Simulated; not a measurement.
# Bi4Cu4Be, a composed functional: a self-consistent calculation at fixed positions

Program: an electronic-structure code (development build), plane waves with its own PAW datasets. The cell is a crystal's, with a point defect. It was generated, and needn't be a real material.

## Input

Lengths are in Å, energies in eV and positions fractional. Keys for the starting density, mixing and convergence are left out.

```yaml
crystal:
  lattice:
    - [5.369725, -0.067752, -0.208137]
    - [-0.055241, 4.375855, 0.012691]
    - [-0.315538, 0.023598, 8.02401]
  atoms:
    - { symbol: Bi, position: [0.304728, 0.499451, 0.182713] }
    - { symbol: Bi, position: [0.751937, 0.521211, 0.819223] }
    - { symbol: Cu, position: [0.281398, 0.997969, 0.411574] }
    - { symbol: Cu, position: [0.788473, 0.037276, 0.570162] }
    - { symbol: Bi, position: [0.208196, 0.961311, 0.785099] }
    - { symbol: Bi, position: [0.704459, 0.997994, 0.240117] }
    - { symbol: Cu, position: [0.009756, 0.460831, 0.470859] }
    - { symbol: Cu, position: [0.497016, 0.48407, 0.490532] }
    - { symbol: Be, position: [0.402591, 0.966316, 0.995785] }
kpoints:
  mp_grid: { grid: [4, 4, 3], shift: [0.5, 0.0, 0.0] }
magnetization:
  spin_polarized: false
scf:
  occupations: { method: methfessel_paxton, width: 0.0352 }
  lower_state_search: "off"
hamiltonian:
  pseudopotentials: { kind: paw }
  xc: { exchange: r2scan, correlation: pbe }
basis:
  ecutwfc: 500
```

## Result

- Free energy: -76247.0618 eV per cell, -8471.8958 eV per atom (its zero depends on the PAW datasets)
- Energy extrapolated to zero smearing: -76247.0619 eV per cell
- Valence electrons: 138
- k-points at the start of the run: 24
- Spin: not polarised

Electrons near each atom are the smooth valence density's integral over a sphere (radii in Å: Bi 1.40, Cu 1.40, Be 1.31). The spheres may overlap, only waves up to 11 Å⁻¹ are summed, and the values aren't ionic charges.

| Atom | Electrons |
|---|---|
| Bi 1 | 12.92 |
| Bi 2 | 12.75 |
| Cu 3 | 18.52 |
| Cu 4 | 18.50 |
| Bi 5 | 13.11 |
| Bi 6 | 12.92 |
| Cu 7 | 18.41 |
| Cu 8 | 18.56 |
| Be 9 | 2.57 |

Long-wave Fourier components of the smooth valence density, as its integral over the cell times exp(-iG·r), in electrons:

| h k l | d, Å | Re | Im |
|---|---|---|---|
| 0 0 1 | 8.006 | -51.3 | -6.53 |
| 1 0 0 | 5.356 | -4.51 | -1.78 |
| 1 0 -1 | 4.621 | 11.8 | -12.3 |
| 0 1 0 | 4.375 | 1.03 | -5.01 |
| 1 0 1 | 4.300 | -16.5 | 9.08 |
| 0 0 2 | 4.003 | 17.2 | 13.0 |
| 0 1 1 | 3.846 | -3.58 | 11.6 |
| 0 1 -1 | 3.832 | 1.49 | 8.27 |
| 1 -1 0 | 3.430 | -1.26 | 2.67 |
| 1 1 0 | 3.348 | 7.21 | -2.73 |
| 1 0 -2 | 3.333 | -15.2 | -1.33 |
| 1 -1 -1 | 3.216 | -15.3 | -10.4 |
| 1 1 -1 | 3.139 | -19.1 | -9.31 |
| 1 -1 1 | 3.094 | 19.5 | -2.05 |

This state isn't known to be the ground state.
